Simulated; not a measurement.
# In4Ni2S8, a composed functional: a self-consistent calculation at fixed positions

Program: an electronic-structure code (development build), plane waves with its own PAW datasets. The cell is strained, with displaced atoms. It was generated, and needn't be a real material.

## Input

Lengths are in Å, energies in eV and positions fractional. Keys for the starting density, mixing and convergence are left out.

```yaml
crystal:
  lattice:
    - [0.06734, 5.468602, 5.320669]
    - [5.393045, -0.045054, 5.433063]
    - [5.292352, 5.480303, 0.055639]
  atoms:
    - { symbol: In, position: [0.641705, 0.606985, 0.62757] }
    - { symbol: In, position: [0.135538, 0.630506, 0.627313] }
    - { symbol: In, position: [0.625743, 0.63681, 0.118689] }
    - { symbol: In, position: [0.638265, 0.121946, 0.630556] }
    - { symbol: Ni, position: [0.000929, 0.985501, 0.005715] }
    - { symbol: Ni, position: [0.239718, 0.248091, 0.254734] }
    - { symbol: S, position: [0.374028, 0.38662, 0.391776] }
    - { symbol: S, position: [0.390553, 0.867792, 0.862958] }
    - { symbol: S, position: [0.402531, 0.375365, 0.845626] }
    - { symbol: S, position: [0.882461, 0.384524, 0.860951] }
    - { symbol: S, position: [0.861919, 0.37216, 0.395666] }
    - { symbol: S, position: [0.86053, 0.860087, 0.879083] }
    - { symbol: S, position: [0.393041, 0.831921, 0.398285] }
    - { symbol: S, position: [0.863917, 0.847992, 0.417653] }
kpoints:
  mp_grid: { grid: [3, 3, 3], shift: [0.5, 0.0, 0.5] }
magnetization:
  spin_polarized: false
scf:
  occupations: { method: fermi_dirac }
  lower_state_search: "off"
hamiltonian:
  pseudopotentials: { kind: paw }
  xc: { exchange: { slater: 0.24, rpbe: 0.76 }, correlation: vwn5 }
basis:
  ecutwfc: 420
```

## Result

- Free energy: -41438.0028 eV per cell, -2959.8573 eV per atom (its zero depends on the PAW datasets)
- Energy extrapolated to zero smearing: -41437.7377 eV per cell
- Valence electrons: 136
- k-points at the start of the run: 14
- Spin: not polarised

Electrons near each atom are the smooth valence density's integral over a sphere (radii in Å: In 1.40, Ni 1.38, S 1.32). The spheres may overlap, only waves up to 11 Å⁻¹ are summed, and the values aren't ionic charges.

| Atom | Electrons |
|---|---|
| In 1 | 11.56 |
| In 2 | 11.50 |
| In 3 | 11.44 |
| In 4 | 11.47 |
| Ni 5 | 17.16 |
| Ni 6 | 17.14 |
| S 7 | 5.29 |
| S 8 | 5.32 |
| S 9 | 5.39 |
| S 10 | 5.31 |
| S 11 | 5.41 |
| S 12 | 5.43 |
| S 13 | 5.40 |
| S 14 | 5.37 |

Long-wave Fourier components of the smooth valence density, as its integral over the cell times exp(-iG·r), in electrons:

| h k l | d, Å | Re | Im |
|---|---|---|---|
| 0 1 0 | 6.316 | -1.42 | 2.87 |
| 1 1 1 | 6.248 | -2.83 | 2.53 |
| 0 0 1 | 6.157 | -1.97 | 2.76 |
| 1 0 0 | 6.140 | 1.14 | 1.89 |
| 1 0 1 | 5.497 | -2.08 | -1.22 |
| 1 1 0 | 5.347 | 0.61 | -0.11 |
| 0 1 1 | 5.307 | 2.58 | 1.22 |
| 0 1 -1 | 3.853 | 30.4 | 3.18 |
| 1 -1 0 | 3.829 | 29.7 | 0.15 |
| 1 2 1 | 3.827 | 29.8 | 0.35 |
| 2 1 1 | 3.813 | 29.7 | 1.64 |
| 1 1 2 | 3.807 | 29.8 | -1.28 |
| 1 0 -1 | 3.709 | 29.9 | 1.86 |
| 1 -1 1 | 3.320 | 27.3 | -27.4 |

This state isn't known to be the ground state.
